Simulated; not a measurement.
# Bi2YIN4, PBEsol: a self-consistent calculation at fixed positions

Program: an electronic-structure code (development build), plane waves with its own PAW datasets. The cell is a known structure type with other elements put in, at an estimated volume. It was generated, and needn't be a real material.

## Input

Lengths are in Å, energies in eV and positions fractional. Keys for the starting density, mixing and convergence are left out.

```yaml
crystal:
  lattice:
    - [3.881067, 0.0, 0.0]
    - [0.0, 3.881067, 0.0]
    - [0.0, 0.0, 9.511238]
  atoms:
    - { symbol: Bi, position: [0.5, 0.5, 0.7414] }
    - { symbol: Bi, position: [0.5, 0.5, 0.2586] }
    - { symbol: "Y", position: [0.0, 0.0, 0.0] }
    - { symbol: I, position: [0.0, 0.0, 0.5] }
    - { symbol: "N", position: [0.5, 0.0, 0.858] }
    - { symbol: "N", position: [0.0, 0.5, 0.858] }
    - { symbol: "N", position: [0.5, 0.0, 0.142] }
    - { symbol: "N", position: [0.0, 0.5, 0.142] }
kpoints:
  mp_grid: { grid: [5, 5, 2], shift: [0.5, 0.5, 0.0] }
magnetization:
  spin_polarized: false
scf:
  occupations: { method: fermi_dirac, width: 0.0432 }
  lower_state_search: "off"
hamiltonian:
  pseudopotentials: { kind: paw }
  xc: pbesol
basis:
  ecutwfc: 420
```

## Result

- Free energy: -37222.7540 eV per cell, -4652.8442 eV per atom (its zero depends on the PAW datasets)
- Energy extrapolated to zero smearing: -37222.7294 eV per cell
- Valence electrons: 78
- k-points at the start of the run: 12
- Spin: not polarised

Electrons near each atom are the smooth valence density's integral over a sphere (radii in Å: Bi 1.40, Y 1.40, I 1.40, N 1.02). The spheres may overlap, only waves up to 11 Å⁻¹ are summed, and the values aren't ionic charges.

| Atom | Electrons |
|---|---|
| Bi 1 | 12.89 |
| Bi 2 | 12.89 |
| Y 3 | 9.18 |
| I 4 | 15.08 |
| N 5 | 4.71 |
| N 6 | 4.71 |
| N 7 | 4.71 |
| N 8 | 4.71 |

Long-wave Fourier components of the smooth valence density, as its integral over the cell times exp(-iG·r), in electrons:

| h k l | d, Å | Re | Im |
|---|---|---|---|
| 0 0 1 | 9.511 | 4.65 | 0.00 |
| 0 0 2 | 4.756 | -4.44 | 0.00 |
| 0 1 0 | 3.881 | -0.56 | 0.00 |
| 1 0 0 | 3.881 | -0.56 | 0.00 |
| 0 1 1 | 3.593 | -4.16 | 0.00 |
| 0 1 -1 | 3.593 | -4.16 | 0.00 |
| 1 0 1 | 3.593 | -4.16 | 0.00 |
| 1 0 -1 | 3.593 | -4.16 | 0.00 |
| 0 0 3 | 3.170 | -14.9 | 0.00 |
| 0 1 2 | 3.007 | 31.1 | 0.00 |
| 0 1 -2 | 3.007 | 31.1 | 0.00 |
| 1 0 2 | 3.007 | 31.1 | 0.00 |
| 1 0 -2 | 3.007 | 31.1 | 0.00 |
| 1 1 0 | 2.744 | 15.7 | 0.00 |

This state isn't known to be the ground state.
